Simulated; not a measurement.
# Ga12Pt20, r2SCAN: a self-consistent calculation at fixed positions

Program: an electronic-structure code (development build), plane waves with its own PAW datasets. The cell is a slab in vacuum. It was generated, and needn't be a real material.

## Input

Lengths are in Å, energies in eV and positions fractional. Keys for the starting density, mixing and convergence are left out.

```yaml
crystal:
  lattice:
    - [5.599004, 0.0, 0.0]
    - [0.909944, -5.445886, 0.0]
    - [0.0, 0.0, 30.15105381]
  atoms:
    - { symbol: Ga, position: [0.256729, 0.264961, 0.28191386] }
    - { symbol: Ga, position: [0.277025, 0.288763, 0.41103144] }
    - { symbol: Ga, position: [0.275958, 0.309321, 0.52884356] }
    - { symbol: Ga, position: [0.292912, 0.340787, 0.6528141] }
    - { symbol: Ga, position: [0.732712, 0.755882, 0.2833629] }
    - { symbol: Ga, position: [0.75622, 0.783416, 0.40851894] }
    - { symbol: Ga, position: [0.767005, 0.799588, 0.53036645] }
    - { symbol: Ga, position: [0.784729, 0.859708, 0.65332951] }
    - { symbol: Pt, position: [0.010238, 0.524048, 0.34493538] }
    - { symbol: Pt, position: [0.015247, 0.552921, 0.46740946] }
    - { symbol: Pt, position: [0.030465, 0.578896, 0.59051866] }
    - { symbol: Pt, position: [0.048419, 0.588892, 0.71656014] }
    - { symbol: Pt, position: [0.507159, 0.017097, 0.34482188] }
    - { symbol: Pt, position: [0.527048, 0.042742, 0.4692332] }
    - { symbol: Pt, position: [0.543653, 0.087837, 0.59005689] }
    - { symbol: Pt, position: [0.560718, 0.096208, 0.71808614] }
    - { symbol: Pt, position: [0.511859, 0.499816, 0.346763] }
    - { symbol: Pt, position: [0.531202, 0.549051, 0.47096131] }
    - { symbol: Pt, position: [0.529285, 0.569408, 0.59267745] }
    - { symbol: Pt, position: [0.555506, 0.578539, 0.71461591] }
    - { symbol: Ga, position: [0.015124, 0.028981, 0.34552386] }
    - { symbol: Ga, position: [0.043684, 0.048203, 0.4648752] }
    - { symbol: Ga, position: [0.03003, 0.095031, 0.59351391] }
    - { symbol: Ga, position: [0.021741, 0.11471, 0.71298652] }
    - { symbol: Pt, position: [0.778413, 0.234994, 0.2839576] }
    - { symbol: Pt, position: [0.783305, 0.251695, 0.40529204] }
    - { symbol: Pt, position: [0.811194, 0.269582, 0.53448502] }
    - { symbol: Pt, position: [0.827412, 0.300382, 0.6522435] }
    - { symbol: Pt, position: [0.217793, 0.773298, 0.28398947] }
    - { symbol: Pt, position: [0.248014, 0.802206, 0.40407543] }
    - { symbol: Pt, position: [0.261694, 0.833453, 0.53351951] }
    - { symbol: Pt, position: [0.275595, 0.836099, 0.65084266] }
kpoints:
  mp_grid: { grid: [3, 4, 1], shift: [0.5, 0.0, 0.0] }
magnetization:
  spin_polarized: false
scf:
  occupations: { method: fermi_dirac }
  lower_state_search: "off"
hamiltonian:
  pseudopotentials: { kind: paw }
  xc: r2scan
efield:
  axis: 3
  dipole_correction: true
basis:
  ecutwfc: 500
```

## Result

- Free energy: -296226.5823 eV per cell, -9257.0807 eV per atom (its zero depends on the PAW datasets)
- Energy extrapolated to zero smearing: -296226.3821 eV per cell
- Valence electrons: 516
- k-points at the start of the run: 7
- Spin: not polarised

Electrons near each atom are the smooth valence density's integral over a sphere (radii in Å: Ga 1.40, Pt 1.40). The spheres may overlap, only waves up to 11 Å⁻¹ are summed, and the values aren't ionic charges.

| Atom | Electrons |
|---|---|
| Ga 1 | 11.98 |
| Ga 2 | 12.36 |
| Ga 3 | 12.36 |
| Ga 4 | 12.28 |
| Ga 5 | 12.02 |
| Ga 6 | 12.38 |
| Ga 7 | 12.41 |
| Ga 8 | 12.34 |
| Pt 9 | 17.23 |
| Pt 10 | 17.27 |
| Pt 11 | 17.30 |
| Pt 12 | 16.93 |
| Pt 13 | 17.27 |
| Pt 14 | 17.32 |
| Pt 15 | 17.35 |
| Pt 16 | 16.96 |
| Pt 17 | 17.19 |
| Pt 18 | 17.17 |
| Pt 19 | 17.28 |
| Pt 20 | 16.94 |
| Ga 21 | 12.61 |
| Ga 22 | 12.49 |
| Ga 23 | 12.90 |
| Ga 24 | 12.27 |
| Pt 25 | 16.98 |
| Pt 26 | 17.30 |
| Pt 27 | 17.34 |
| Pt 28 | 17.42 |
| Pt 29 | 16.96 |
| Pt 30 | 17.28 |
| Pt 31 | 17.25 |
| Pt 32 | 17.20 |

Long-wave Fourier components of the smooth valence density, as its integral over the cell times exp(-iG·r), in electrons:

| h k l | d, Å | Re | Im |
|---|---|---|---|
| 0 0 1 | 30.151 | -333 | 1.57 |
| 0 0 2 | 15.075 | 7.47 | -1.13 |
| 0 0 3 | 10.050 | 112 | 1.07 |
| 0 0 4 | 7.538 | -9.76 | -3.63 |
| 0 0 5 | 6.030 | -62.2 | 5.09 |
| 1 0 0 | 5.522 | -0.07 | 4.92 |
| 0 1 0 | 5.446 | -0.90 | -5.40 |
| 1 0 1 | 5.432 | -3.80 | -3.58 |
| 1 0 -1 | 5.432 | 5.81 | 0.71 |
| 0 1 1 | 5.359 | 1.67 | -2.33 |
| 0 1 -1 | 5.359 | -2.97 | 8.14 |
| 1 0 2 | 5.186 | -0.69 | -5.58 |
| 1 0 -2 | 5.186 | -4.81 | -1.16 |
| 0 1 2 | 5.122 | -0.08 | 3.18 |

This state isn't known to be the ground state.
